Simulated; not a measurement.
# Tb4Hg4, PBE: a self-consistent calculation at fixed positions

Program: an electronic-structure code (development build), plane waves with its own PAW datasets. The cell is a crystal's, with a point defect. It was generated, and needn't be a real material.

## Input

Lengths are in Å, energies in eV and positions fractional. Keys for the starting density, mixing and convergence are left out.

```yaml
crystal:
  lattice:
    - [7.59764, 3.831743, -0.037937]
    - [0.09492, 7.473646, -0.269067]
    - [0.048298, -0.134533, 3.664362]
  atoms:
    - { symbol: Tb, position: [0.274204, 0.106833, 0.539579] }
    - { symbol: Tb, position: [0.225341, 0.639719, 0.42678] }
    - { symbol: Hg, position: [0.769282, 0.356077, 0.461278] }
    - { symbol: Tb, position: [0.762789, 0.879607, 0.485769] }
    - { symbol: Hg, position: [0.020811, 0.005011, 0.984691] }
    - { symbol: Hg, position: [0.000117, 0.516013, 0.980226] }
    - { symbol: Hg, position: [0.484306, 0.252921, 0.920769] }
    - { symbol: Tb, position: [0.519714, 0.741769, 0.978955] }
kpoints:
  mp_grid: { grid: [3, 3, 5], shift: [0.5, 0.5, 0.0] }
magnetization:
  spin_polarized: false
scf:
  occupations: { method: fermi_dirac }
  lower_state_search: "off"
hamiltonian:
  pseudopotentials: { kind: paw }
  xc: pbe
basis:
  ecutwfc: 420
```

## Result

- Free energy: -95011.0371 eV per cell, -11876.3796 eV per atom (its zero depends on the PAW datasets)
- Energy extrapolated to zero smearing: -95009.4598 eV per cell
- Valence electrons: 156
- k-points at the start of the run: 23
- Spin: not polarised

Electrons near each atom are the smooth valence density's integral over a sphere (radii in Å: Tb 1.40, Hg 1.40). The spheres may overlap, only waves up to 11 Å⁻¹ are summed, and the values aren't ionic charges.

| Atom | Electrons |
|---|---|
| Tb 1 | 16.97 |
| Tb 2 | 16.92 |
| Hg 3 | 18.55 |
| Tb 4 | 16.92 |
| Hg 5 | 18.67 |
| Hg 6 | 18.66 |
| Hg 7 | 18.66 |
| Tb 8 | 16.98 |

Long-wave Fourier components of the smooth valence density, as its integral over the cell times exp(-iG·r), in electrons:

| h k l | d, Å | Re | Im |
|---|---|---|---|
| 1 0 0 | 7.546 | 4.86 | -0.70 |
| 1 1 0 | 6.757 | -1.84 | 1.59 |
| 0 1 0 | 6.615 | 2.42 | -0.10 |
| 2 1 0 | 4.223 | 9.49 | 1.57 |
| 1 -1 0 | 4.120 | -3.58 | -7.96 |
| 2 0 0 | 3.773 | 2.99 | 1.35 |
| 1 2 0 | 3.728 | 1.96 | -5.63 |
| 0 0 1 | 3.656 | 2.46 | 4.55 |
| 2 2 0 | 3.379 | -3.03 | -8.42 |
| 1 0 1 | 3.326 | 2.77 | -10.8 |
| 0 1 -1 | 3.309 | -13.1 | -4.52 |
| 0 2 0 | 3.308 | -1.11 | -3.08 |
| 1 1 -1 | 3.291 | -1.97 | 6.70 |
| 1 0 -1 | 3.256 | -2.27 | 3.06 |

This state isn't known to be the ground state.
